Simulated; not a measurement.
# F6TlCs3, PBE: a self-consistent calculation at fixed positions

Program: an electronic-structure code (development build), plane waves with its own PAW datasets. The cell matches entry 1529658 of the Crystallography Open Database, at 1.041 times its volume per atom.

## Input

Lengths are in Å, energies in eV and positions fractional. Keys for the starting density, mixing and convergence are left out.

```yaml
crystal:
  lattice:
    - [0.0, 6.880634, 0.0]
    - [6.880634, 0.0, 0.0]
    - [3.440317, 3.440317, -4.884338]
  atoms:
    - { symbol: F, position: [0.0, 0.29, 0.0] }
    - { symbol: F, position: [0.29, 0.0, 0.0] }
    - { symbol: F, position: [0.0, 0.71, 0.0] }
    - { symbol: F, position: [0.71, 0.0, 0.0] }
    - { symbol: Tl, position: [0.0, 0.0, 0.0] }
    - { symbol: F, position: [0.21, 0.21, 0.58] }
    - { symbol: F, position: [0.79, 0.79, 0.42] }
    - { symbol: Cs, position: [0.5, 0.5, 0.0] }
    - { symbol: Cs, position: [0.75, 0.25, 0.5] }
    - { symbol: Cs, position: [0.25, 0.75, 0.5] }
kpoints:
  mp_grid: { grid: [3, 3, 4], shift: [0.0, 0.0, 0.0] }
magnetization:
  spin_polarized: false
scf:
  occupations: { method: fermi_dirac }
  lower_state_search: "off"
hamiltonian:
  pseudopotentials: { kind: paw }
  xc: pbe
basis:
  ecutwfc: 420
```

## Result

- Free energy: -33311.9602 eV per cell, -3331.1960 eV per atom (its zero depends on the PAW datasets)
- Energy extrapolated to zero smearing: -33311.9602 eV per cell
- Valence electrons: 82
- k-points at the start of the run: 14
- Spin: not polarised

Electrons near each atom are the smooth valence density's integral over a sphere (radii in Å: F 0.96, Tl 1.40, Cs 1.40). The spheres may overlap, only waves up to 11 Å⁻¹ are summed, and the values aren't ionic charges.

| Atom | Electrons |
|---|---|
| F 1 | 6.75 |
| F 2 | 6.75 |
| F 3 | 6.75 |
| F 4 | 6.75 |
| Tl 5 | 12.00 |
| F 6 | 6.72 |
| F 7 | 6.72 |
| Cs 8 | 6.69 |
| Cs 9 | 6.71 |
| Cs 10 | 6.71 |

Long-wave Fourier components of the smooth valence density, as its integral over the cell times exp(-iG·r), in electrons:

| h k l | d, Å | Re | Im |
|---|---|---|---|
| 0 1 0 | 5.625 | 17.5 | 0.00 |
| 1 0 0 | 5.625 | 17.5 | 0.00 |
| 0 1 1 | 5.625 | 17.5 | 0.00 |
| 1 0 1 | 5.625 | 17.5 | 0.00 |
| 0 0 1 | 4.884 | 18.7 | 0.00 |
| 1 1 1 | 4.865 | 10.5 | 0.00 |
| 1 -1 0 | 4.865 | 10.5 | 0.00 |
| 1 1 0 | 3.447 | 2.99 | 0.00 |
| 1 -1 1 | 3.447 | 2.99 | 0.00 |
| 1 -1 -1 | 3.447 | 2.99 | 0.00 |
| 1 1 2 | 3.447 | 2.99 | 0.00 |
| 0 2 1 | 3.440 | 32.7 | 0.00 |
| 2 0 1 | 3.440 | 32.7 | 0.00 |
| 0 1 -1 | 2.943 | 4.60 | 0.00 |

This state isn't known to be the ground state.
